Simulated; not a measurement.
# Pt4In2La4, r2SCAN: a self-consistent calculation at fixed positions

Program: an electronic-structure code (development build), plane waves with its own PAW datasets. The cell is a known structure type with other elements put in, at an estimated volume, with no exact symmetry. It was generated, and needn't be a real material.

## Input

Lengths are in Å, energies in eV and positions fractional. Keys for the starting density, mixing and convergence are left out.

```yaml
crystal:
  lattice:
    - [4.98092085, 2.96713807, -0.06405679]
    - [5.09346183, -3.16005451, 0.08775131]
    - [1.83743136, 0.16935058, -7.89909397]
  atoms:
    - { symbol: Pt, position: [0.348427, 0.968355, 0.037617] }
    - { symbol: Pt, position: [0.997536, 0.741072, 0.514907] }
    - { symbol: Pt, position: [0.726959, 0.932578, 0.03423] }
    - { symbol: Pt, position: [0.01642, 0.243147, 0.524393] }
    - { symbol: In, position: [0.20818, 0.855652, 0.753195] }
    - { symbol: In, position: [0.848713, 0.146982, 0.220022] }
    - { symbol: La, position: [0.527657, 0.215541, 0.691164] }
    - { symbol: La, position: [0.784618, 0.515678, 0.877541] }
    - { symbol: La, position: [0.501713, 0.744443, 0.347235] }
    - { symbol: La, position: [0.161497, 0.530617, 0.158567] }
kpoints:
  mp_grid: { grid: [4, 4, 3], shift: [0.0, 0.0, 0.0] }
magnetization:
  spin_polarized: false
scf:
  occupations: { method: gaussian, width: 0.0688 }
  lower_state_search: "off"
hamiltonian:
  pseudopotentials: { kind: paw }
  xc: r2scan
basis:
  ecutwfc: 500
```

## Result

- Free energy: -86435.7468 eV per cell, -8643.5747 eV per atom (its zero depends on the PAW datasets)
- Energy extrapolated to zero smearing: -86435.7385 eV per cell
- Valence electrons: 142
- k-points at the start of the run: 26
- Spin: not polarised

Electrons near each atom are the smooth valence density's integral over a sphere (radii in Å: Pt 1.40, In 1.40, La 1.40). The spheres may overlap, only waves up to 11 Å⁻¹ are summed, and the values aren't ionic charges.

| Atom | Electrons |
|---|---|
| Pt 1 | 17.70 |
| Pt 2 | 16.96 |
| Pt 3 | 17.79 |
| Pt 4 | 16.97 |
| In 5 | 11.61 |
| In 6 | 11.69 |
| La 7 | 8.21 |
| La 8 | 8.30 |
| La 9 | 8.31 |
| La 10 | 8.29 |

Long-wave Fourier components of the smooth valence density, as its integral over the cell times exp(-iG·r), in electrons:

| h k l | d, Å | Re | Im |
|---|---|---|---|
| 0 0 1 | 7.896 | 4.86 | -3.45 |
| 0 1 0 | 5.307 | 27.9 | 11.6 |
| 1 0 0 | 5.083 | 18.9 | 2.04 |
| 1 1 0 | 4.905 | -0.93 | -5.04 |
| 1 1 1 | 4.665 | -9.71 | 1.54 |
| 1 0 1 | 4.621 | -20.5 | 6.41 |
| 0 1 1 | 4.573 | 18.4 | 3.42 |
| 0 1 -1 | 4.253 | 19.8 | 10.0 |
| 1 0 -1 | 3.995 | -34.9 | 5.48 |
| 0 0 2 | 3.948 | 23.5 | -19.3 |
| 1 1 -1 | 3.800 | -13.2 | -2.85 |
| 1 1 2 | 3.483 | -12.2 | 1.85 |
| 1 0 2 | 3.390 | 8.15 | -2.28 |
| 0 1 2 | 3.293 | 3.29 | -4.76 |

This state isn't known to be the ground state.
